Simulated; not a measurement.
# Ca2Ni2Si4, r2SCAN: a self-consistent calculation at fixed positions

Program: an electronic-structure code (development build), plane waves with its own PAW datasets. The cell is a known structure type with other elements put in, then strained and with its atoms displaced. It was generated, and needn't be a real material.

## Input

Lengths are in Å, energies in eV and positions fractional. Keys for the starting density, mixing and convergence are left out.

```yaml
crystal:
  lattice:
    - [3.876573, -0.018012, 0.017051]
    - [1.961288, -5.158564, 0.002776]
    - [-0.029243, -0.007721, -6.89265]
  atoms:
    - { symbol: Ca, position: [0.441088, 0.133843, 0.265648] }
    - { symbol: Ca, position: [0.539538, 0.897593, 0.752005] }
    - { symbol: Ni, position: [0.300952, 0.433736, 0.744671] }
    - { symbol: Ni, position: [0.717844, 0.579208, 0.237659] }
    - { symbol: Si, position: [0.143605, 0.68217, 0.44575] }
    - { symbol: Si, position: [0.858073, 0.324918, 0.946101] }
    - { symbol: Si, position: [0.850898, 0.308104, 0.564127] }
    - { symbol: Si, position: [0.161735, 0.682595, 0.063163] }
kpoints:
  mp_grid: { grid: [5, 4, 3], shift: [0.0, 0.5, 0.5] }
magnetization:
  spin_polarized: false
scf:
  occupations: { method: fermi_dirac }
  lower_state_search: "off"
hamiltonian:
  pseudopotentials: { kind: paw }
  xc: r2scan
basis:
  ecutwfc: 500
```

## Result

- Free energy: -17894.0595 eV per cell, -2236.7574 eV per atom (its zero depends on the PAW datasets)
- Energy extrapolated to zero smearing: -17894.0265 eV per cell
- Valence electrons: 72
- k-points at the start of the run: 30
- Spin: not polarised

Electrons near each atom are the smooth valence density's integral over a sphere (radii in Å: Ca 1.40, Ni 1.38, Si 1.40). The spheres may overlap, only waves up to 11 Å⁻¹ are summed, and the values aren't ionic charges.

| Atom | Electrons |
|---|---|
| Ca 1 | 8.54 |
| Ca 2 | 8.53 |
| Ni 3 | 18.01 |
| Ni 4 | 18.03 |
| Si 5 | 3.34 |
| Si 6 | 3.36 |
| Si 7 | 3.36 |
| Si 8 | 3.39 |

Long-wave Fourier components of the smooth valence density, as its integral over the cell times exp(-iG·r), in electrons:

| h k l | d, Å | Re | Im |
|---|---|---|---|
| 0 0 1 | 6.892 | 0.01 | 0.09 |
| 0 1 0 | 5.149 | -21.9 | 0.03 |
| 0 1 1 | 4.130 | 5.71 | 1.76 |
| 0 1 -1 | 4.121 | -8.00 | 0.97 |
| 1 1 0 | 3.639 | -14.2 | 0.95 |
| 1 0 0 | 3.617 | -16.0 | -0.39 |
| 0 0 2 | 3.446 | -36.8 | -2.12 |
| 1 1 -1 | 3.228 | 21.2 | -4.58 |
| 1 0 -1 | 3.215 | -21.8 | 3.52 |
| 1 1 1 | 3.208 | -20.9 | 0.49 |
| 1 0 1 | 3.191 | 22.5 | -0.15 |
| 0 1 2 | 2.867 | 16.2 | 3.28 |
| 0 1 -2 | 2.861 | 13.6 | -3.67 |
| 1 2 0 | 2.582 | 9.07 | -1.61 |

This state isn't known to be the ground state.
